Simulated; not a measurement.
# Cu4La4Mg2, a composed functional: a self-consistent calculation at fixed positions

Program: an electronic-structure code (development build), plane waves with its own PAW datasets. The cell is strained, with displaced atoms. It was generated, and needn't be a real material.

## Input

Lengths are in Å, energies in eV and positions fractional. Keys for the starting density, mixing and convergence are left out.

```yaml
crystal:
  lattice:
    - [7.9259, 0.107693, -0.168864]
    - [0.107693, 7.753959, -0.009985]
    - [-0.084489, -0.004996, 3.918115]
  atoms:
    - { symbol: Cu, position: [0.373376, 0.867097, 0.968082] }
    - { symbol: Cu, position: [0.103988, 0.368065, 0.985386] }
    - { symbol: Cu, position: [0.617061, 0.112204, 0.015756] }
    - { symbol: Cu, position: [0.883492, 0.619202, 0.002269] }
    - { symbol: La, position: [0.165092, 0.655607, 0.507014] }
    - { symbol: La, position: [0.306767, 0.19544, 0.516833] }
    - { symbol: La, position: [0.812139, 0.321582, 0.512422] }
    - { symbol: La, position: [0.690723, 0.831861, 0.536937] }
    - { symbol: Mg, position: [0.007564, 0.023821, 0.00064] }
    - { symbol: Mg, position: [0.503034, 0.508839, 0.974512] }
kpoints:
  mp_grid: { grid: [3, 3, 5], shift: [0.0, 0.0, 0.0] }
magnetization:
  spin_polarized: false
scf:
  occupations: { method: fermi_dirac }
  lower_state_search: "off"
hamiltonian:
  pseudopotentials: { kind: paw }
  xc:
    exchange: { pbe: { weight: 1.0, kappa: 0.732, mu: 0.2543 } }
    correlation: { pbe: { weight: 1.0, beta: 0.0812 } }
basis:
  ecutwfc: 420
```

## Result

- Free energy: -55500.4534 eV per cell, -5550.0453 eV per atom (its zero depends on the PAW datasets)
- Energy extrapolated to zero smearing: -55500.3070 eV per cell
- Valence electrons: 140
- k-points at the start of the run: 23
- Spin: not polarised

Electrons near each atom are the smooth valence density's integral over a sphere (radii in Å: Cu 1.40, La 1.40, Mg 1.40). The spheres may overlap, only waves up to 11 Å⁻¹ are summed, and the values aren't ionic charges.

| Atom | Electrons |
|---|---|
| Cu 1 | 18.39 |
| Cu 2 | 18.63 |
| Cu 3 | 18.47 |
| Cu 4 | 18.55 |
| La 5 | 8.24 |
| La 6 | 8.25 |
| La 7 | 8.26 |
| La 8 | 8.25 |
| Mg 9 | 8.94 |
| Mg 10 | 8.92 |

Long-wave Fourier components of the smooth valence density, as its integral over the cell times exp(-iG·r), in electrons:

| h k l | d, Å | Re | Im |
|---|---|---|---|
| 1 0 0 | 7.918 | 3.40 | 0.58 |
| 0 1 0 | 7.752 | -1.17 | -1.53 |
| 1 1 0 | 5.617 | -25.5 | -2.77 |
| 1 -1 0 | 5.465 | -25.1 | 3.49 |
| 2 0 0 | 3.959 | 7.33 | -1.65 |
| 0 0 1 | 3.915 | 56.8 | 6.82 |
| 0 2 0 | 3.876 | 3.01 | -2.65 |
| 1 0 -1 | 3.571 | -2.66 | 1.74 |
| 2 1 0 | 3.566 | -33.5 | -4.83 |
| 1 2 0 | 3.519 | 25.2 | 2.70 |
| 0 1 -1 | 3.497 | 3.61 | 1.21 |
| 0 1 1 | 3.493 | -1.39 | -0.16 |
| 2 -1 0 | 3.487 | 27.0 | -0.37 |
| 1 0 1 | 3.452 | 4.36 | -1.56 |

This state isn't known to be the ground state.
